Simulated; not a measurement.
# Li2ZrSbAs6, a composed functional: a self-consistent calculation at fixed positions

Program: an electronic-structure code (development build), plane waves with its own PAW datasets. The cell is a known structure type with other elements put in, at an estimated volume. It was generated, and needn't be a real material.

## Input

Lengths are in Å, energies in eV and positions fractional. Keys for the starting density, mixing and convergence are left out.

```yaml
crystal:
  lattice:
    - [6.157324, 0.0, 0.0]
    - [-3.078662, 5.332406, 0.0]
    - [-3.078662, 1.777469, 5.495006]
  atoms:
    - { symbol: Li, position: [0.29, 0.71, 0.87] }
    - { symbol: Li, position: [0.76, 0.24, 0.28] }
    - { symbol: Zr, position: [0.993, 0.007, 0.979] }
    - { symbol: Sb, position: [0.5, 0.5, 0.5] }
    - { symbol: As, position: [0.126, 0.278, 0.231] }
    - { symbol: As, position: [0.722, 0.617, 0.231] }
    - { symbol: As, position: [0.383, 0.874, 0.231] }
    - { symbol: As, position: [0.228, 0.386, 0.728] }
    - { symbol: As, position: [0.614, 0.114, 0.728] }
    - { symbol: As, position: [0.886, 0.772, 0.728] }
kpoints:
  mp_grid: { grid: [2, 2, 2], shift: [0, 0, 0] }
magnetization:
  spin_polarized: false
scf:
  occupations: { method: fermi_dirac, width: 0.0232 }
hamiltonian:
  pseudopotentials: { kind: paw }
  xc: { preset: r2scan0, exx: 0.193 }
basis:
  ecutwfc: 500
```

## Result

The hybrid ran on the mesh above. Its free energy and density were then corrected to a 4×4×4 mesh, by adding the change that an r2SCAN run showed between the two meshes.

- Free energy: -40279.2176 eV per cell, -4027.9218 eV per atom (its zero depends on the PAW datasets)
- Valence electrons: 123
- k-points at the start of the run: 4
- Spin: not polarised

Electrons near each atom are the smooth valence density's integral over a sphere (radii in Å: Li 1.40, Zr 1.40, Sb 1.40, As 1.40). The spheres may overlap, only waves up to 11 Å⁻¹ are summed, and the values aren't ionic charges.

| Atom | Electrons |
|---|---|
| Li 1 | 3.21 |
| Li 2 | 3.21 |
| Zr 3 | 10.87 |
| Sb 4 | 13.93 |
| As 5 | 14.29 |
| As 6 | 14.29 |
| As 7 | 14.29 |
| As 8 | 14.33 |
| As 9 | 14.33 |
| As 10 | 14.33 |

Long-wave Fourier components of the smooth valence density, as its integral over the cell times exp(-iG·r), in electrons:

| h k l | d, Å | Re | Im |
|---|---|---|---|
| 0 0 1 | 5.495 | -2.51 | 0.53 |
| 0 1 0 | 5.074 | -4.29 | 0.52 |
| 1 0 0 | 5.074 | -4.29 | -0.52 |
| 1 -1 -1 | 5.074 | -4.29 | 0.52 |
| 1 0 -1 | 4.477 | 23.7 | -7.54 |
| 1 -1 0 | 4.477 | 23.7 | 7.54 |
| 0 1 1 | 4.477 | 23.7 | 7.54 |
| 0 1 -1 | 3.261 | 10.8 | -1.82 |
| 1 0 1 | 3.261 | 10.8 | 1.82 |
| 1 -1 -2 | 3.261 | 10.8 | -1.82 |
| 1 -2 -1 | 3.079 | -10.1 | 0.73 |
| 2 -1 -1 | 3.079 | -10.1 | -0.73 |
| 1 1 0 | 3.079 | -10.1 | 0.73 |
| 0 1 2 | 2.804 | -3.40 | 1.82 |

This state isn't known to be the ground state.
